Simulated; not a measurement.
# YbB2Ni3, r2SCAN: a self-consistent calculation at fixed positions

Program: an electronic-structure code (development build), plane waves with its own PAW datasets. The cell is a known structure type with other elements put in, at an estimated volume. It was generated, and needn't be a real material.

## Input

Lengths are in Å, energies in eV and positions fractional. Keys for the starting density, mixing and convergence are left out.

```yaml
crystal:
  lattice:
    - [2.61179, 4.52375, 0.0]
    - [-2.61179, 4.52375, 0.0]
    - [0.0, 0.0, 2.876129]
  atoms:
    - { symbol: Yb, position: [0.0, 0.0, 0.0] }
    - { symbol: B, position: [0.3333, 0.3334, 0.0] }
    - { symbol: B, position: [0.6666, 0.6667, 0.0] }
    - { symbol: Ni, position: [0.5, 0.5, 0.5] }
    - { symbol: Ni, position: [0.5, 0.0, 0.5] }
    - { symbol: Ni, position: [0.0, 0.5, 0.5] }
kpoints:
  mp_grid: { grid: [4, 4, 6], shift: [0.0, 0.0, 0.0] }
magnetization:
  spin_polarized: false
scf:
  occupations: { method: fermi_dirac }
  lower_state_search: standard
hamiltonian:
  pseudopotentials: { kind: paw }
  xc: r2scan
basis:
  ecutwfc: 500
```

## Result

- Free energy: -31657.1599 eV per cell, -5276.1933 eV per atom (its zero depends on the PAW datasets)
- Energy extrapolated to zero smearing: -31657.0658 eV per cell
- Valence electrons: 84
- k-points at the start of the run: 28
- Spin: not polarised

Electrons near each atom are the smooth valence density's integral over a sphere (radii in Å: Yb 1.40, B 1.15, Ni 1.38). The spheres may overlap, only waves up to 11 Å⁻¹ are summed, and the values aren't ionic charges.

| Atom | Electrons |
|---|---|
| Yb 1 | 22.18 |
| B 2 | 2.93 |
| B 3 | 2.93 |
| Ni 4 | 18.23 |
| Ni 5 | 18.23 |
| Ni 6 | 18.23 |

Long-wave Fourier components of the smooth valence density, as its integral over the cell times exp(-iG·r), in electrons:

| h k l | d, Å | Re | Im |
|---|---|---|---|
| 0 1 0 | 4.524 | 1.92 | 0.00 |
| 1 0 0 | 4.524 | 1.92 | 0.00 |
| 1 1 0 | 4.524 | 1.92 | 0.00 |
| 0 0 1 | 2.876 | -21.4 | 0.00 |
| 1 -1 0 | 2.612 | 4.34 | 0.00 |
| 1 2 0 | 2.612 | 4.34 | 0.00 |
| 2 1 0 | 2.612 | 4.34 | 0.00 |
| 0 1 1 | 2.427 | 25.4 | 0.00 |
| 0 1 -1 | 2.427 | 25.4 | 0.00 |
| 1 0 1 | 2.427 | 25.4 | 0.00 |
| 1 0 -1 | 2.427 | 25.4 | 0.00 |
| 1 1 1 | 2.427 | 25.4 | 0.00 |
| 1 1 -1 | 2.427 | 25.4 | 0.00 |
| 0 2 0 | 2.262 | 47.1 | 0.00 |

This state isn't known to be the ground state.
